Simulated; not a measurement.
# Ba2CaF6Mo, a composed functional: a self-consistent calculation at fixed positions

Program: an electronic-structure code (development build), plane waves with its own PAW datasets. The cell is a known structure type with other elements put in, at an estimated volume. It was generated, and needn't be a real material.

## Input

Lengths are in Å, energies in eV and positions fractional. Keys for the starting density, mixing and convergence are left out.

```yaml
crystal:
  lattice:
    - [0.0, 4.255451, 4.255451]
    - [4.255451, 0.0, 4.255451]
    - [4.255451, 4.255451, 0.0]
  atoms:
    - { symbol: Ba, position: [0.25, 0.25, 0.25] }
    - { symbol: Ba, position: [0.75, 0.75, 0.75] }
    - { symbol: Ca, position: [0.5, 0.5, 0.5] }
    - { symbol: F, position: [0.76, 0.24, 0.24] }
    - { symbol: F, position: [0.24, 0.76, 0.24] }
    - { symbol: F, position: [0.24, 0.76, 0.76] }
    - { symbol: F, position: [0.76, 0.24, 0.76] }
    - { symbol: F, position: [0.24, 0.24, 0.76] }
    - { symbol: F, position: [0.76, 0.76, 0.24] }
    - { symbol: Mo, position: [0.0, 0.0, 0.0] }
kpoints:
  mp_grid: { grid: [4, 4, 4], shift: [0.0, 0.0, 0.0] }
magnetization:
  spin_polarized: false
scf:
  occupations: { method: fermi_dirac, width: 0.0601 }
  lower_state_search: "off"
hamiltonian:
  pseudopotentials: { kind: paw }
  xc: { exchange: rpw86, correlation: lyp }
basis:
  ecutwfc: 420
```

## Result

- Free energy: -23738.2056 eV per cell, -2373.8206 eV per atom (its zero depends on the PAW datasets)
- Energy extrapolated to zero smearing: -23738.1377 eV per cell
- Valence electrons: 86
- k-points at the start of the run: 8
- Spin: not polarised

Electrons near each atom are the smooth valence density's integral over a sphere (radii in Å: Ba 1.40, Ca 1.40, F 0.96, Mo 1.40). The spheres may overlap, only waves up to 11 Å⁻¹ are summed, and the values aren't ionic charges.

| Atom | Electrons |
|---|---|
| Ba 1 | 7.40 |
| Ba 2 | 7.40 |
| Ca 3 | 8.87 |
| F 4 | 6.76 |
| F 5 | 6.76 |
| F 6 | 6.76 |
| F 7 | 6.76 |
| F 8 | 6.76 |
| F 9 | 6.76 |
| Mo 10 | 13.28 |

Long-wave Fourier components of the smooth valence density, as its integral over the cell times exp(-iG·r), in electrons:

| h k l | d, Å | Re | Im |
|---|---|---|---|
| 0 0 1 | 4.914 | 5.76 | 0.00 |
| 0 1 0 | 4.914 | 5.76 | 0.00 |
| 1 0 0 | 4.914 | 5.76 | 0.00 |
| 1 1 1 | 4.914 | 5.76 | 0.00 |
| 0 1 1 | 4.255 | 18.9 | 0.00 |
| 1 0 1 | 4.255 | 18.9 | 0.00 |
| 1 1 0 | 4.255 | 18.9 | 0.00 |
| 0 1 -1 | 3.009 | 9.64 | 0.00 |
| 1 0 -1 | 3.009 | 9.64 | 0.00 |
| 1 1 2 | 3.009 | 9.64 | 0.00 |
| 1 2 1 | 3.009 | 9.64 | 0.00 |
| 1 -1 0 | 3.009 | 9.64 | 0.00 |
| 2 1 1 | 3.009 | 9.64 | 0.00 |
| 0 1 2 | 2.566 | 1.03 | 0.00 |

This state isn't known to be the ground state.
